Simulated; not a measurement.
# NaCl6YCs2, PBE: a self-consistent calculation at fixed positions

Program: an electronic-structure code (development build), plane waves with its own PAW datasets. The cell is a known structure type with other elements put in, at an estimated volume. It was generated, and needn't be a real material.

## Input

Lengths are in Å, energies in eV and positions fractional. Keys for the starting density, mixing and convergence are left out.

```yaml
crystal:
  lattice:
    - [0.0, 5.399031, 5.399031]
    - [5.399031, 0.0, 5.399031]
    - [5.399031, 5.399031, 0.0]
  atoms:
    - { symbol: Na, position: [0.5, 0.5, 0.5] }
    - { symbol: Cl, position: [0.7554, 0.2446, 0.2446] }
    - { symbol: Cl, position: [0.2446, 0.7554, 0.2446] }
    - { symbol: Cl, position: [0.2446, 0.7554, 0.7554] }
    - { symbol: Cl, position: [0.7554, 0.2446, 0.7554] }
    - { symbol: Cl, position: [0.2446, 0.2446, 0.7554] }
    - { symbol: Cl, position: [0.7554, 0.7554, 0.2446] }
    - { symbol: "Y", position: [0.0, 0.0, 0.0] }
    - { symbol: Cs, position: [0.25, 0.25, 0.25] }
    - { symbol: Cs, position: [0.75, 0.75, 0.75] }
kpoints:
  mp_grid: { grid: [3, 3, 3], shift: [0.0, 0.0, 0.0] }
magnetization:
  spin_polarized: false
scf:
  occupations: { method: fermi_dirac, width: 0.1349 }
  lower_state_search: "off"
hamiltonian:
  pseudopotentials: { kind: paw }
  xc: pbe
basis:
  ecutwfc: 420
```

## Result

- Free energy: -23175.2150 eV per cell, -2317.5215 eV per atom (its zero depends on the PAW datasets)
- Energy extrapolated to zero smearing: -23175.2150 eV per cell
- Valence electrons: 80
- k-points at the start of the run: 4
- Spin: not polarised

Electrons near each atom are the smooth valence density's integral over a sphere (radii in Å: Na 1.40, Cl 1.28, Y 1.40, Cs 1.40). The spheres may overlap, only waves up to 11 Å⁻¹ are summed, and the values aren't ionic charges.

| Atom | Electrons |
|---|---|
| Na 1 | 8.27 |
| Cl 2 | 6.24 |
| Cl 3 | 6.24 |
| Cl 4 | 6.24 |
| Cl 5 | 6.24 |
| Cl 6 | 6.24 |
| Cl 7 | 6.24 |
| Y 8 | 8.81 |
| Cs 9 | 6.68 |
| Cs 10 | 6.68 |

Long-wave Fourier components of the smooth valence density, as its integral over the cell times exp(-iG·r), in electrons:

| h k l | d, Å | Re | Im |
|---|---|---|---|
| 0 0 1 | 6.234 | 1.88 | 0.00 |
| 0 1 0 | 6.234 | 1.88 | 0.00 |
| 1 0 0 | 6.234 | 1.88 | 0.00 |
| 1 1 1 | 6.234 | 1.88 | 0.00 |
| 0 1 1 | 5.399 | 15.4 | 0.00 |
| 1 0 1 | 5.399 | 15.4 | 0.00 |
| 1 1 0 | 5.399 | 15.4 | 0.00 |
| 1 2 1 | 3.818 | 13.2 | 0.00 |
| 2 1 1 | 3.818 | 13.2 | 0.00 |
| 0 1 -1 | 3.818 | 13.2 | 0.00 |
| 1 0 -1 | 3.818 | 13.2 | 0.00 |
| 1 1 2 | 3.818 | 13.2 | 0.00 |
| 1 -1 0 | 3.818 | 13.2 | 0.00 |
| 1 1 -1 | 3.256 | -1.46 | 0.00 |

This state isn't known to be the ground state.
